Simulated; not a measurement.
# CdAu, PBE: a self-consistent calculation at fixed positions

Program: an electronic-structure code (development build), plane waves with its own PAW datasets. The cell is a crystal's, with a point defect. It was generated, and needn't be a real material.

## Input

Lengths are in Å, energies in eV and positions fractional. Keys for the starting density, mixing and convergence are left out.

```yaml
crystal:
  lattice:
    - [0.071757, 3.204187, 3.153591]
    - [3.182585, 0.06622, 3.159128]
    - [3.224688, 3.251828, 0.024117]
  atoms:
    - { symbol: Cd, position: [0.468317, 0.465553, 0.527125] }
    - { symbol: Au, position: [0.234376, 0.224825, 0.266874] }
kpoints:
  mp_grid: { grid: [5, 5, 5], shift: [0.5, 0.0, 0.5] }
magnetization:
  spin_polarized: false
scf:
  occupations: { method: fermi_dirac }
  lower_state_search: "off"
hamiltonian:
  pseudopotentials: { kind: paw }
  xc: pbe
basis:
  ecutwfc: 420
```

## Result

- Free energy: -21403.3535 eV per cell, -10701.6768 eV per atom (its zero depends on the PAW datasets)
- Energy extrapolated to zero smearing: -21403.3380 eV per cell
- Valence electrons: 39
- k-points at the start of the run: 63
- Spin: not polarised

Electrons near each atom are the smooth valence density's integral over a sphere (radii in Å: Cd 1.40, Au 1.40). The spheres may overlap, only waves up to 11 Å⁻¹ are summed, and the values aren't ionic charges.

| Atom | Electrons |
|---|---|
| Cd 1 | 18.72 |
| Au 2 | 17.79 |

Long-wave Fourier components of the smooth valence density, as its integral over the cell times exp(-iG·r), in electrons:

| h k l | d, Å | Re | Im |
|---|---|---|---|
| 1 1 1 | 3.721 | -16.8 | 9.91 |
| 0 0 1 | 3.683 | -16.3 | -11.0 |
| 0 1 0 | 3.620 | -12.5 | -16.6 |
| 1 0 0 | 3.611 | -13.3 | -16.4 |
| 1 0 1 | 3.193 | 1.64 | 0.50 |
| 0 1 1 | 3.166 | 1.66 | 0.00 |
| 1 1 0 | 3.144 | 0.88 | 2.50 |
| 1 1 2 | 2.290 | 19.4 | 1.19 |
| 2 1 1 | 2.247 | 17.8 | 6.63 |
| 1 2 1 | 2.241 | 17.5 | 7.26 |
| 0 1 -1 | 2.234 | 17.8 | 6.16 |
| 1 0 -1 | 2.221 | 17.9 | 5.47 |
| 1 -1 0 | 2.209 | 18.6 | -0.68 |
| 2 1 2 | 1.945 | -7.64 | -9.08 |

This state isn't known to be the ground state.
